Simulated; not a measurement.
# S2KAl, PBE: a self-consistent calculation at fixed positions

Program: an electronic-structure code (development build), plane waves with its own PAW datasets. The cell is a known structure type with other elements put in, at an estimated volume. It was generated, and needn't be a real material.

## Input

Lengths are in Å, energies in eV and positions fractional. Keys for the starting density, mixing and convergence are left out.

```yaml
crystal:
  lattice:
    - [3.627332, 0.0, 0.0]
    - [-1.813666, 3.141362, 0.0]
    - [0.0, -2.094238, 7.071523]
  atoms:
    - { symbol: S, position: [0.276, 0.552, 0.828] }
    - { symbol: S, position: [0.724, 0.448, 0.172] }
    - { symbol: K, position: [0.5, 0.0, 0.5] }
    - { symbol: Al, position: [0.0, 0.0, 0.0] }
kpoints:
  mp_grid: { grid: [6, 6, 3], shift: [0.0, 0.5, 0.5] }
magnetization:
  spin_polarized: false
scf:
  occupations: { method: methfessel_paxton, width: 0.011 }
  lower_state_search: "off"
hamiltonian:
  pseudopotentials: { kind: paw }
  xc: pbe
basis:
  ecutwfc: 420
```

## Result

- Free energy: -3883.9740 eV per cell, -970.9935 eV per atom (its zero depends on the PAW datasets)
- Energy extrapolated to zero smearing: -3883.9740 eV per cell
- Valence electrons: 24
- k-points at the start of the run: 33
- Spin: not polarised

Electrons near each atom are the smooth valence density's integral over a sphere (radii in Å: S 1.32, K 1.40, Al 1.40). The spheres may overlap, only waves up to 11 Å⁻¹ are summed, and the values aren't ionic charges.

| Atom | Electrons |
|---|---|
| S 1 | 5.49 |
| S 2 | 5.49 |
| K 3 | 7.89 |
| Al 4 | 2.30 |

Long-wave Fourier components of the smooth valence density, as the integral over the cell of the density times exp(-iG·r), in electrons:

| h k l | d, Å | Re | Im |
|---|---|---|---|
| 0 0 1 | 7.072 | -0.67 | 0.00 |
| 0 0 2 | 3.536 | 2.64 | 0.00 |
| 1 0 0 | 3.107 | -5.62 | 0.00 |
| 1 -1 0 | 3.107 | -5.62 | 0.00 |
| 0 1 -1 | 3.107 | -5.62 | 0.00 |
| 1 0 -1 | 3.012 | 0.36 | 0.00 |
| 1 -1 1 | 3.012 | 0.36 | 0.00 |
| 0 1 0 | 3.012 | 0.36 | 0.00 |
| 0 1 -2 | 2.703 | 8.35 | 0.00 |
| 1 0 1 | 2.703 | 8.35 | 0.00 |
| 1 -1 -1 | 2.703 | 8.35 | 0.00 |
| 1 0 -2 | 2.525 | -6.80 | 0.00 |
| 1 -1 2 | 2.525 | -6.80 | 0.00 |
| 0 1 1 | 2.525 | -6.80 | 0.00 |

This state isn't known to be the ground state.
